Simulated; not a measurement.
# Sr4Pd4Al2, PBE: a self-consistent calculation at fixed positions

Program: an electronic-structure code (development build), plane waves with its own PAW datasets. The cell matches entry 1561386 of the Crystallography Open Database, at 0.999 times its volume per atom.

## Input

Lengths are in Å, energies in eV and positions fractional. Keys for the starting density, mixing and convergence are left out.

```yaml
crystal:
  lattice:
    - [-5.205193, 0.0, 3.020656]
    - [5.205193, 0.0, 3.020656]
    - [0.0, 7.788122, 3.020656]
  atoms:
    - { symbol: Sr, position: [0.30638, 0.6416, 0.09872] }
    - { symbol: Sr, position: [0.74032, 0.4051, 0.90128] }
    - { symbol: Sr, position: [0.3916, 0.55638, 0.59872] }
    - { symbol: Sr, position: [0.1551, 0.99032, 0.40128] }
    - { symbol: Pd, position: [0.74642, 0.069, 0.24458] }
    - { symbol: Pd, position: [0.31358, 0.991, 0.75542] }
    - { symbol: Pd, position: [0.819, 0.99642, 0.74458] }
    - { symbol: Pd, position: [0.741, 0.56358, 0.25542] }
    - { symbol: Al, position: [0.0, 0.0, 0.0] }
    - { symbol: Al, position: [0.75, 0.25, 0.5] }
kpoints:
  mp_grid: { grid: [4, 4, 3], shift: [0.0, 0.0, 0.5] }
magnetization:
  spin_polarized: false
scf:
  occupations: { method: fermi_dirac, width: 0.0106 }
  lower_state_search: "off"
hamiltonian:
  pseudopotentials: { kind: paw }
  xc: pbe
basis:
  ecutwfc: 420
```

## Result

- Free energy: -43149.9700 eV per cell, -4314.9970 eV per atom (its zero depends on the PAW datasets)
- Energy extrapolated to zero smearing: -43149.9689 eV per cell
- Valence electrons: 118
- k-points at the start of the run: 17
- Spin: not polarised

Electrons near each atom are the smooth valence density's integral over a sphere (radii in Å: Sr 1.40, Pd 1.40, Al 1.40). The spheres may overlap, only waves up to 11 Å⁻¹ are summed, and the values aren't ionic charges.

| Atom | Electrons |
|---|---|
| Sr 1 | 8.07 |
| Sr 2 | 8.07 |
| Sr 3 | 8.07 |
| Sr 4 | 8.07 |
| Pd 5 | 17.31 |
| Pd 6 | 17.31 |
| Pd 7 | 17.31 |
| Pd 8 | 17.31 |
| Al 9 | 2.18 |
| Al 10 | 2.18 |

Long-wave Fourier components of the smooth valence density, as its integral over the cell times exp(-iG·r), in electrons:

| h k l | d, Å | Re | Im |
|---|---|---|---|
| 0 1 0 | 4.954 | 22.1 | 3.48 |
| 0 1 1 | 4.954 | -3.48 | 22.1 |
| 1 0 0 | 4.954 | -3.48 | 22.1 |
| 1 0 1 | 4.954 | 22.1 | 3.48 |
| 1 -1 1 | 4.328 | -8.92 | 0.00 |
| 1 -1 -1 | 4.328 | -8.92 | 0.00 |
| 0 0 2 | 3.894 | -45.0 | 0.01 |
| 0 1 2 | 3.683 | -20.2 | 7.25 |
| 0 1 -1 | 3.683 | -7.26 | -20.2 |
| 1 0 2 | 3.683 | -7.25 | -20.2 |
| 1 0 -1 | 3.683 | -20.2 | 7.26 |
| 1 -1 2 | 3.118 | 18.7 | 0.00 |
| 1 -1 -2 | 3.118 | -18.7 | 0.00 |
| 1 -2 0 | 2.954 | -7.62 | 7.29 |

This state isn't known to be the ground state.
